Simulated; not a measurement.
# PbOYb3, HSE06: a self-consistent calculation at fixed positions

Program: an electronic-structure code (development build), plane waves with its own PAW datasets. The cell is strained, with displaced atoms. It was generated, and needn't be a real material.

## Input

Lengths are in Å, energies in eV and positions fractional. Keys for the starting density, mixing and convergence are left out.

```yaml
crystal:
  lattice:
    - [4.789948, -0.09449, -0.108338]
    - [-0.09449, 4.545568, -0.042194]
    - [-0.108338, -0.042194, 4.749312]
  atoms:
    - { symbol: Pb, position: [0.985759, 0.999785, 0.008286] }
    - { symbol: O, position: [0.526613, 0.503036, 0.480303] }
    - { symbol: Yb, position: [0.998737, 0.526769, 0.488956], spin: 1.0 }
    - { symbol: Yb, position: [0.489315, 0.006474, 0.485425], spin: 1.0 }
    - { symbol: Yb, position: [0.49783, 0.492707, 0.01032], spin: 1.0 }
kpoints:
  mp_grid: { grid: [4, 4, 4], shift: [0, 0, 0] }
magnetization:
  spin_polarized: true
scf:
  occupations: { method: cold, width: 0.2533 }
hamiltonian:
  pseudopotentials: { kind: paw }
  xc: hse06
basis:
  ecutwfc: 420
```

## Result

- Free energy: -53863.2719 eV per cell, -10772.6544 eV per atom (its zero depends on the PAW datasets)
- Energy extrapolated to zero smearing: -53863.2706 eV per cell
- Valence electrons: 92
- k-points at the start of the run: 36
- Spin: collinear, with every site's spin moment under 0.01 μB

Electrons near each atom are the smooth valence density's integral over a sphere (radii in Å: Pb 1.40, O 0.95, Yb 1.40). The spheres may overlap, only waves up to 11 Å⁻¹ are summed, and the values aren't ionic charges.

| Atom | Electrons |
|---|---|
| Pb 1 | 12.31 |
| O 2 | 5.78 |
| Yb 3 | 22.27 |
| Yb 4 | 22.32 |
| Yb 5 | 22.28 |

Long-wave Fourier components of the smooth valence density, as its integral over the cell times exp(-iG·r), in electrons:

| h k l | d, Å | Re | Im |
|---|---|---|---|
| 1 0 0 | 4.783 | -14.7 | 0.41 |
| 0 0 1 | 4.745 | -14.6 | -5.81 |
| 0 1 0 | 4.542 | -14.4 | 1.73 |
| 1 0 -1 | 3.449 | -4.45 | -0.94 |
| 1 -1 0 | 3.364 | -4.02 | -5.53 |
| 0 1 -1 | 3.314 | -4.64 | -3.98 |
| 1 0 1 | 3.294 | -4.53 | 2.40 |
| 0 1 1 | 3.250 | -4.49 | -2.16 |
| 1 1 0 | 3.228 | -4.34 | 3.16 |
| 1 -1 -1 | 2.767 | 49.8 | 4.57 |
| 1 1 -1 | 2.727 | 48.8 | -0.36 |
| 1 -1 1 | 2.721 | 48.3 | 5.71 |
| 1 1 1 | 2.615 | 47.6 | 0.83 |
| 2 0 0 | 2.392 | 51.6 | 2.23 |

This state isn't known to be the ground state.
